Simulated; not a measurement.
# F6YSb2Mo, a composed functional: a self-consistent calculation at fixed positions

Program: an electronic-structure code (development build), plane waves with its own PAW datasets. The cell is a slab in vacuum. It was generated, and needn't be a real material.

## Input

Lengths are in Å, energies in eV and positions fractional. Keys for the starting density, mixing and convergence are left out.

```yaml
crystal:
  lattice:
    - [6.206025, 0.0, 0.0]
    - [0.127841, -6.233843, 0.0]
    - [0.0, 0.0, 12.68889]
  atoms:
    - { symbol: F, position: [0.34052, 0.128666, 0.09763] }
    - { symbol: F, position: [0.32841, 0.687723, 0.087719] }
    - { symbol: F, position: [0.875592, 0.673, 0.087216] }
    - { symbol: F, position: [0.8916, 0.135748, 0.084067] }
    - { symbol: F, position: [0.103023, 0.857445, 0.225562] }
    - { symbol: F, position: [0.611438, 0.412998, 0.272918] }
    - { symbol: "Y", position: [0.639437, 0.366419, 0.08785] }
    - { symbol: Sb, position: [0.631589, 0.868377, 0.239288] }
    - { symbol: Sb, position: [0.10255, 0.358685, 0.236784] }
    - { symbol: Mo, position: [0.141323, 0.915329, 0.08807] }
kpoints:
  mp_grid: { grid: [3, 3, 1], shift: [0.0, 0.0, 0.0] }
magnetization:
  spin_polarized: false
scf:
  occupations: { method: fermi_dirac }
  lower_state_search: "off"
hamiltonian:
  pseudopotentials: { kind: paw }
  xc: { exchange: { pbe: 0.57, slater: 0.43 }, correlation: lda }
basis:
  ecutwfc: 420
```

## Result

- Free energy: -26511.1149 eV per cell, -2651.1115 eV per atom (its zero depends on the PAW datasets)
- Energy extrapolated to zero smearing: -26510.8942 eV per cell
- Valence electrons: 97
- k-points at the start of the run: 5
- Spin: not polarised

Electrons near each atom are the smooth valence density's integral over a sphere (radii in Å: F 0.96, Y 1.40, Sb 1.40, Mo 1.40). The spheres may overlap, only waves up to 11 Å⁻¹ are summed, and the values aren't ionic charges.

| Atom | Electrons |
|---|---|
| F 1 | 6.79 |
| F 2 | 6.77 |
| F 3 | 6.66 |
| F 4 | 6.76 |
| F 5 | 6.74 |
| F 6 | 6.60 |
| Y 7 | 8.74 |
| Sb 8 | 12.81 |
| Sb 9 | 12.84 |
| Mo 10 | 13.64 |

Long-wave Fourier components of the smooth valence density, as its integral over the cell times exp(-iG·r), in electrons:

| h k l | d, Å | Re | Im |
|---|---|---|---|
| 0 0 1 | 12.689 | 45.6 | -69.8 |
| 0 0 2 | 6.344 | -17.7 | -46.3 |
| 0 1 0 | 6.234 | 6.66 | 3.00 |
| 1 0 0 | 6.205 | 6.88 | -2.89 |
| 0 1 1 | 5.595 | 9.49 | -0.18 |
| 0 1 -1 | 5.595 | 5.84 | 5.98 |
| 1 0 1 | 5.574 | 5.47 | -9.12 |
| 1 0 -1 | 5.574 | 7.27 | -1.27 |
| 0 1 2 | 4.447 | 7.35 | -8.69 |
| 0 1 -2 | 4.447 | 0.20 | 9.32 |
| 1 1 0 | 4.443 | 6.97 | -6.91 |
| 1 0 2 | 4.436 | -5.43 | -10.5 |
| 1 0 -2 | 4.436 | 8.32 | 4.12 |
| 1 -1 0 | 4.353 | 2.72 | -7.67 |

This state isn't known to be the ground state.
